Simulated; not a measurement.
# Cs3Hg2O4, r2SCAN: a self-consistent calculation at fixed positions

Program: an electronic-structure code (development build), plane waves with its own PAW datasets. The cell is a crystal's, with a point defect. It was generated, and needn't be a real material.

## Input

Lengths are in Å, energies in eV and positions fractional. Keys for the starting density, mixing and convergence are left out.

```yaml
crystal:
  lattice:
    - [-0.003792, 8.557998, 0.100398]
    - [4.234176, -0.001896, -0.061252]
    - [2.22436, 2.04986, -7.450512]
  atoms:
    - { symbol: Cs, position: [0.162988, 0.33841, 0.331403] }
    - { symbol: Cs, position: [0.333739, 0.679672, 0.692768] }
    - { symbol: Cs, position: [0.837222, 0.65463, 0.665518] }
    - { symbol: Hg, position: [0.998149, 0.022293, 0.025239] }
    - { symbol: Hg, position: [0.516066, 0.002392, 0.006774] }
    - { symbol: O, position: [0.105421, 0.085081, 0.752041] }
    - { symbol: O, position: [0.591485, 0.070024, 0.714915] }
    - { symbol: O, position: [0.401164, 0.881327, 0.268384] }
    - { symbol: O, position: [0.916993, 0.85157, 0.30035] }
kpoints:
  mp_grid: { grid: [2, 5, 3], shift: [0.0, 0.0, 0.0] }
magnetization:
  spin_polarized: false
scf:
  occupations: { method: fermi_dirac, width: 0.0201 }
  lower_state_search: "off"
hamiltonian:
  pseudopotentials: { kind: paw }
  xc: r2scan
basis:
  ecutwfc: 500
```

## Result

- Free energy: -46983.6330 eV per cell, -5220.4037 eV per atom (its zero depends on the PAW datasets)
- Energy extrapolated to zero smearing: -46983.6213 eV per cell
- Valence electrons: 91
- k-points at the start of the run: 16
- Spin: not polarised

Electrons near each atom are the smooth valence density's integral over a sphere (radii in Å: Cs 1.40, Hg 1.40, O 0.95). The spheres may overlap, only waves up to 11 Å⁻¹ are summed, and the values aren't ionic charges.

| Atom | Electrons |
|---|---|
| Cs 1 | 6.71 |
| Cs 2 | 6.71 |
| Cs 3 | 6.70 |
| Hg 4 | 18.64 |
| Hg 5 | 18.62 |
| O 6 | 5.51 |
| O 7 | 5.45 |
| O 8 | 5.51 |
| O 9 | 5.49 |

Long-wave Fourier components of the smooth valence density, as its integral over the cell times exp(-iG·r), in electrons:

| h k l | d, Å | Re | Im |
|---|---|---|---|
| 1 0 0 | 8.275 | 4.14 | -5.31 |
| 0 0 1 | 7.441 | 22.6 | 3.24 |
| 1 0 1 | 6.405 | -6.82 | -2.85 |
| 1 0 -1 | 4.942 | 1.85 | 7.12 |
| 2 0 0 | 4.138 | 31.3 | 1.08 |
| 0 1 1 | 4.103 | 32.1 | -7.87 |
| 2 0 1 | 4.086 | 39.1 | -11.2 |
| 0 1 0 | 4.041 | 39.1 | 4.63 |
| 1 0 2 | 3.772 | 3.56 | 7.74 |
| 1 1 1 | 3.770 | 3.84 | 0.15 |
| 1 -1 0 | 3.747 | 0.79 | 5.53 |
| 0 0 2 | 3.720 | 1.39 | -6.34 |
| 1 -1 -1 | 3.588 | -3.22 | 5.83 |
| 1 1 0 | 3.525 | -5.20 | -1.05 |

This state isn't known to be the ground state.
